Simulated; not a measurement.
# F3AgZn, r2SCAN: a self-consistent calculation at fixed positions

Program: an electronic-structure code (development build), plane waves with its own PAW datasets. The cell is a crystal's, with a point defect. It was generated, and needn't be a real material.

## Input

Lengths are in Å, energies in eV and positions fractional. Keys for the starting density, mixing and convergence are left out.

```yaml
crystal:
  lattice:
    - [3.818453, 0.078297, -0.000495]
    - [0.078297, 3.981151, -0.000177]
    - [-0.000495, -0.000177, 3.822561]
  atoms:
    - { symbol: F, position: [0.495396, 0.512405, 0.50164] }
    - { symbol: Ag, position: [0.002568, 0.012166, 0.003418] }
    - { symbol: F, position: [0.493545, 0.503948, 0.00385] }
    - { symbol: Zn, position: [0.997519, 0.499405, 0.507038] }
    - { symbol: F, position: [0.49547, 0.002934, 0.499081] }
kpoints:
  mp_grid: { grid: [5, 5, 5], shift: [0.5, 0.5, 0.5] }
magnetization:
  spin_polarized: false
scf:
  occupations: { method: gaussian, width: 0.1595 }
  lower_state_search: "off"
hamiltonian:
  pseudopotentials: { kind: paw }
  xc: r2scan
basis:
  ecutwfc: 500
```

## Result

- Free energy: -13352.6810 eV per cell, -2670.5362 eV per atom (its zero depends on the PAW datasets)
- Energy extrapolated to zero smearing: -13352.6519 eV per cell
- Valence electrons: 52
- k-points at the start of the run: 63
- Spin: not polarised

Electrons near each atom are the smooth valence density's integral over a sphere (radii in Å: F 0.96, Ag 1.40, Zn 1.40). The spheres may overlap, only waves up to 11 Å⁻¹ are summed, and the values aren't ionic charges.

| Atom | Electrons |
|---|---|
| F 1 | 6.76 |
| Ag 2 | 17.81 |
| F 3 | 6.64 |
| Zn 4 | 11.36 |
| F 5 | 6.66 |

Long-wave Fourier components of the smooth valence density, as its integral over the cell times exp(-iG·r), in electrons:

| h k l | d, Å | Re | Im |
|---|---|---|---|
| 0 1 0 | 3.979 | -0.67 | -0.68 |
| 0 0 1 | 3.823 | -0.80 | -0.01 |
| 1 0 0 | 3.816 | 5.63 | -0.68 |
| 1 1 0 | 2.811 | 9.11 | -1.50 |
| 0 1 -1 | 2.757 | 14.5 | -0.48 |
| 0 1 1 | 2.756 | 14.5 | -1.61 |
| 1 0 -1 | 2.701 | 8.95 | -0.42 |
| 1 -1 0 | 2.700 | 8.79 | 1.26 |
| 1 0 1 | 2.700 | 8.92 | -0.02 |
| 1 1 -1 | 2.265 | 21.4 | 0.11 |
| 1 1 1 | 2.264 | 21.4 | -1.00 |
| 1 -1 -1 | 2.206 | 20.9 | 1.24 |
| 1 -1 1 | 2.205 | 20.9 | 0.14 |
| 0 2 0 | 1.989 | 26.5 | -2.18 |

This state isn't known to be the ground state.
